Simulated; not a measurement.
# Al3Y3Ge2NiB, a composed functional: a self-consistent calculation at fixed positions

Program: an electronic-structure code (development build), plane waves with its own PAW datasets. The cell is a crystal's, with a point defect. It was generated, and needn't be a real material.

## Input

Lengths are in Å, energies in eV and positions fractional. Keys for the starting density, mixing and convergence are left out.

```yaml
crystal:
  lattice:
    - [7.079355, 0.066031, 0.015608]
    - [0.066031, 7.09734, 0.008533]
    - [0.009337, 0.005104, 4.240816]
  atoms:
    - { symbol: Al, position: [0.234817, 0.998559, 0.513961] }
    - { symbol: Al, position: [0.767449, 0.770774, 0.500723] }
    - { symbol: Al, position: [0.010897, 0.232634, 0.501629] }
    - { symbol: "Y", position: [0.601688, 0.002439, 0.007759] }
    - { symbol: "Y", position: [0.407298, 0.426041, 0.016291] }
    - { symbol: "Y", position: [0.011374, 0.599972, 0.006453] }
    - { symbol: Ge, position: [0.342841, 0.660191, 0.499872] }
    - { symbol: Ge, position: [0.669389, 0.324158, 0.511657] }
    - { symbol: Ni, position: [0.00522, 0.004082, 0.991806] }
    - { symbol: B, position: [0.288328, 0.794942, 0.035178] }
kpoints:
  mp_grid: { grid: [3, 3, 4], shift: [0.5, 0.0, 0.5] }
magnetization:
  spin_polarized: false
scf:
  occupations: { method: fermi_dirac, width: 0.017 }
  lower_state_search: "off"
hamiltonian:
  pseudopotentials: { kind: paw }
  xc: { exchange: r2scan, correlation: pbesol }
basis:
  ecutwfc: 500
```

## Result

- Free energy: -27849.1183 eV per cell, -2784.9118 eV per atom (its zero depends on the PAW datasets)
- Energy extrapolated to zero smearing: -27849.1170 eV per cell
- Valence electrons: 91
- k-points at the start of the run: 18
- Spin: not polarised

Electrons near each atom are the smooth valence density's integral over a sphere (radii in Å: Al 1.40, Y 1.40, Ge 1.40, Ni 1.38, B 1.15). The spheres may overlap, only waves up to 11 Å⁻¹ are summed, and the values aren't ionic charges.

| Atom | Electrons |
|---|---|
| Al 1 | 2.17 |
| Al 2 | 1.97 |
| Al 3 | 2.15 |
| Y 4 | 8.89 |
| Y 5 | 8.97 |
| Y 6 | 8.94 |
| Ge 7 | 13.16 |
| Ge 8 | 12.97 |
| Ni 9 | 17.47 |
| B 10 | 2.68 |

Long-wave Fourier components of the smooth valence density, as its integral over the cell times exp(-iG·r), in electrons:

| h k l | d, Å | Re | Im |
|---|---|---|---|
| 0 1 0 | 7.096 | 1.33 | 2.67 |
| 1 0 0 | 7.078 | -0.22 | -2.89 |
| 1 1 0 | 5.059 | 32.5 | 12.3 |
| 1 -1 0 | 4.965 | -1.05 | 2.24 |
| 0 0 1 | 4.241 | 12.3 | -0.09 |
| 1 0 1 | 3.645 | 19.1 | -1.63 |
| 0 1 1 | 3.644 | 21.2 | 3.74 |
| 0 1 -1 | 3.636 | 19.2 | 1.96 |
| 1 0 -1 | 3.631 | 21.5 | -3.70 |
| 0 2 0 | 3.548 | 13.2 | -1.84 |
| 2 0 0 | 3.539 | 12.8 | -0.75 |
| 1 1 1 | 3.258 | -9.40 | 12.7 |
| 1 1 -1 | 3.242 | -10.8 | 10.1 |
| 1 -1 1 | 3.227 | 18.4 | 0.46 |

This state isn't known to be the ground state.
